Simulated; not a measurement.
# F6KHCs2, r2SCAN: a self-consistent calculation at fixed positions

Program: an electronic-structure code (development build), plane waves with its own PAW datasets. The cell is a known structure type with other elements put in, at an estimated volume. It was generated, and needn't be a real material.

## Input

Lengths are in Å, energies in eV and positions fractional. Keys for the starting density, mixing and convergence are left out.

```yaml
crystal:
  lattice:
    - [0.0, 4.482584, 4.482584]
    - [4.482584, 0.0, 4.482584]
    - [4.482584, 4.482584, 0.0]
  atoms:
    - { symbol: F, position: [0.77, 0.23, 0.23] }
    - { symbol: F, position: [0.23, 0.77, 0.23] }
    - { symbol: F, position: [0.23, 0.77, 0.77] }
    - { symbol: F, position: [0.77, 0.23, 0.77] }
    - { symbol: F, position: [0.23, 0.23, 0.77] }
    - { symbol: F, position: [0.77, 0.77, 0.23] }
    - { symbol: K, position: [0.5, 0.5, 0.5] }
    - { symbol: H, position: [0.0, 0.0, 0.0] }
    - { symbol: Cs, position: [0.25, 0.25, 0.25] }
    - { symbol: Cs, position: [0.75, 0.75, 0.75] }
kpoints:
  mp_grid: { grid: [4, 4, 4], shift: [0.0, 0.0, 0.0] }
magnetization:
  spin_polarized: false
scf:
  occupations: { method: gaussian, width: 0.0491 }
  lower_state_search: "off"
hamiltonian:
  pseudopotentials: { kind: paw }
  xc: r2scan
basis:
  ecutwfc: 500
```

## Result

- Free energy: -17787.2301 eV per cell, -1778.7230 eV per atom (its zero depends on the PAW datasets)
- Energy extrapolated to zero smearing: -17787.2070 eV per cell
- Valence electrons: 70
- k-points at the start of the run: 8
- Spin: not polarised

Electrons near each atom are the smooth valence density's integral over a sphere (radii in Å: F 0.96, K 1.40, H 0.66, Cs 1.40). The spheres may overlap, only waves up to 11 Å⁻¹ are summed, and the values aren't ionic charges.

| Atom | Electrons |
|---|---|
| F 1 | 6.56 |
| F 2 | 6.56 |
| F 3 | 6.56 |
| F 4 | 6.56 |
| F 5 | 6.56 |
| F 6 | 6.56 |
| K 7 | 7.98 |
| H 8 | 0.21 |
| Cs 9 | 6.67 |
| Cs 10 | 6.67 |

Long-wave Fourier components of the smooth valence density, as its integral over the cell times exp(-iG·r), in electrons:

| h k l | d, Å | Re | Im |
|---|---|---|---|
| 0 0 1 | 5.176 | -1.53 | 0.00 |
| 0 1 0 | 5.176 | -1.53 | 0.00 |
| 1 0 0 | 5.176 | -1.53 | 0.00 |
| 1 1 1 | 5.176 | -1.53 | 0.00 |
| 0 1 1 | 4.483 | 9.77 | 0.00 |
| 1 0 1 | 4.483 | 9.77 | 0.00 |
| 1 1 0 | 4.483 | 9.77 | 0.00 |
| 0 1 -1 | 3.170 | 1.74 | 0.00 |
| 1 0 -1 | 3.170 | 1.74 | 0.00 |
| 1 1 2 | 3.170 | 1.74 | 0.00 |
| 1 2 1 | 3.170 | 1.74 | 0.00 |
| 1 -1 0 | 3.170 | 1.74 | 0.00 |
| 2 1 1 | 3.170 | 1.74 | 0.00 |
| 0 1 2 | 2.703 | -5.55 | 0.00 |

This state isn't known to be the ground state.
